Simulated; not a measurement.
# InKRb2Br6, HSE06: a self-consistent calculation at fixed positions

Program: an electronic-structure code (development build), plane waves with its own PAW datasets. The cell is a known structure type with other elements put in, at an estimated volume. It was generated, and needn't be a real material.

## Input

Lengths are in Å, energies in eV and positions fractional. Keys for the starting density, mixing and convergence are left out.

```yaml
crystal:
  lattice:
    - [0.0, 5.235215, 5.235215]
    - [5.235215, 0.0, 5.235215]
    - [5.235215, 5.235215, 0.0]
  atoms:
    - { symbol: In, position: [0.0, 0.0, 0.0] }
    - { symbol: K, position: [0.5, 0.5, 0.5] }
    - { symbol: Rb, position: [0.25, 0.25, 0.25] }
    - { symbol: Rb, position: [0.75, 0.75, 0.75] }
    - { symbol: Br, position: [0.228, 0.228, 0.772] }
    - { symbol: Br, position: [0.772, 0.772, 0.228] }
    - { symbol: Br, position: [0.772, 0.228, 0.228] }
    - { symbol: Br, position: [0.228, 0.772, 0.772] }
    - { symbol: Br, position: [0.228, 0.772, 0.228] }
    - { symbol: Br, position: [0.772, 0.228, 0.772] }
kpoints:
  mp_grid: { grid: [2, 2, 2], shift: [0, 0, 0] }
magnetization:
  spin_polarized: false
scf:
  occupations: { method: methfessel_paxton, width: 0.0251 }
hamiltonian:
  pseudopotentials: { kind: paw }
  xc: hse06
basis:
  ecutwfc: 420
```

## Result

The hybrid ran on the mesh above. Its free energy and density were then corrected to a 3×3×3 mesh, by adding the change that a PBE run showed between the two meshes.

- Free energy: -30401.3474 eV per cell, -3040.1347 eV per atom (its zero depends on the PAW datasets)
- Valence electrons: 82
- k-points at the start of the run: 3
- Spin: not polarised

Electrons near each atom are the smooth valence density's integral over a sphere (radii in Å: In 1.40, K 1.40, Rb 1.40, Br 1.40). The spheres may overlap, only waves up to 11 Å⁻¹ are summed, and the values aren't ionic charges.

| Atom | Electrons |
|---|---|
| In 1 | 12.14 |
| K 2 | 8.01 |
| Rb 3 | 7.44 |
| Rb 4 | 7.44 |
| Br 5 | 6.30 |
| Br 6 | 6.30 |
| Br 7 | 6.30 |
| Br 8 | 6.30 |
| Br 9 | 6.30 |
| Br 10 | 6.30 |

Long-wave Fourier components of the smooth valence density, as its integral over the cell times exp(-iG·r), in electrons:

| h k l | d, Å | Re | Im |
|---|---|---|---|
| 0 1 0 | 6.045 | 8.17 | 0.00 |
| 1 0 0 | 6.045 | 8.17 | 0.00 |
| 0 0 1 | 6.045 | 8.17 | 0.00 |
| 1 1 1 | 6.045 | 8.17 | 0.00 |
| 0 1 1 | 5.235 | 15.3 | 0.00 |
| 1 0 1 | 5.235 | 15.3 | 0.00 |
| 1 1 0 | 5.235 | 15.3 | 0.00 |
| 1 -1 0 | 3.702 | 17.7 | 0.00 |
| 0 1 -1 | 3.702 | 17.7 | 0.00 |
| 1 0 -1 | 3.702 | 17.7 | 0.00 |
| 1 2 1 | 3.702 | 17.7 | 0.00 |
| 2 1 1 | 3.702 | 17.7 | 0.00 |
| 1 1 2 | 3.702 | 17.7 | 0.00 |
| 0 2 1 | 3.157 | 1.73 | 0.00 |

This state isn't known to be the ground state.
